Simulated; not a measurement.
# Pt2Se4, PBE: a self-consistent calculation at fixed positions

Program: an electronic-structure code (development build), plane waves with its own PAW datasets. The cell is a known structure type with other elements put in, at an estimated volume. It was generated, and needn't be a real material.

## Input

Lengths are in Å, energies in eV and positions fractional. Keys for the starting density, mixing and convergence are left out.

```yaml
crystal:
  lattice:
    - [6.1105, 0.0, 0.0]
    - [0.0, 6.1105, 0.0]
    - [0.0, 0.0, 4.17239]
  atoms:
    - { symbol: Pt, position: [0.0, 0.0, 0.0] }
    - { symbol: Pt, position: [0.5, 0.5, 0.5] }
    - { symbol: Se, position: [0.302, 0.302, 0.0] }
    - { symbol: Se, position: [0.198, 0.802, 0.5] }
    - { symbol: Se, position: [0.698, 0.698, 0.0] }
    - { symbol: Se, position: [0.802, 0.198, 0.5] }
kpoints:
  mp_grid: { grid: [3, 3, 4], shift: [0.5, 0.5, 0.5] }
magnetization:
  spin_polarized: false
scf:
  occupations: { method: fermi_dirac, width: 0.1103 }
  lower_state_search: "off"
hamiltonian:
  pseudopotentials: { kind: paw }
  xc: pbe
basis:
  ecutwfc: 420
```

## Result

- Free energy: -46922.0248 eV per cell, -7820.3375 eV per atom (its zero depends on the PAW datasets)
- Energy extrapolated to zero smearing: -46921.8582 eV per cell
- Valence electrons: 100
- k-points at the start of the run: 6
- Spin: not polarised

Electrons near each atom are the smooth valence density's integral over a sphere (radii in Å: Pt 1.40, Se 1.40). The spheres may overlap, only waves up to 11 Å⁻¹ are summed, and the values aren't ionic charges.

| Atom | Electrons |
|---|---|
| Pt 1 | 16.80 |
| Pt 2 | 16.80 |
| Se 3 | 14.81 |
| Se 4 | 14.81 |
| Se 5 | 14.81 |
| Se 6 | 14.81 |

Long-wave Fourier components of the smooth valence density, as its integral over the cell times exp(-iG·r), in electrons:

| h k l | d, Å | Re | Im |
|---|---|---|---|
| 1 1 0 | 4.321 | 32.8 | 0.00 |
| 1 -1 0 | 4.321 | 32.8 | 0.00 |
| 0 1 1 | 3.446 | 9.13 | 0.00 |
| 0 1 -1 | 3.446 | 9.13 | 0.00 |
| 1 0 1 | 3.446 | 9.13 | 0.00 |
| 1 0 -1 | 3.446 | 9.13 | 0.00 |
| 0 2 0 | 3.055 | -12.6 | 0.00 |
| 2 0 0 | 3.055 | -12.6 | 0.00 |
| 1 1 1 | 3.001 | -38.7 | 0.00 |
| 1 1 -1 | 3.001 | -38.7 | 0.00 |
| 1 -1 1 | 3.001 | 38.7 | 0.00 |
| 1 -1 -1 | 3.001 | 38.7 | 0.00 |
| 1 2 0 | 2.733 | 23.4 | 0.00 |
| 1 -2 0 | 2.733 | -23.4 | 0.00 |

This state isn't known to be the ground state.
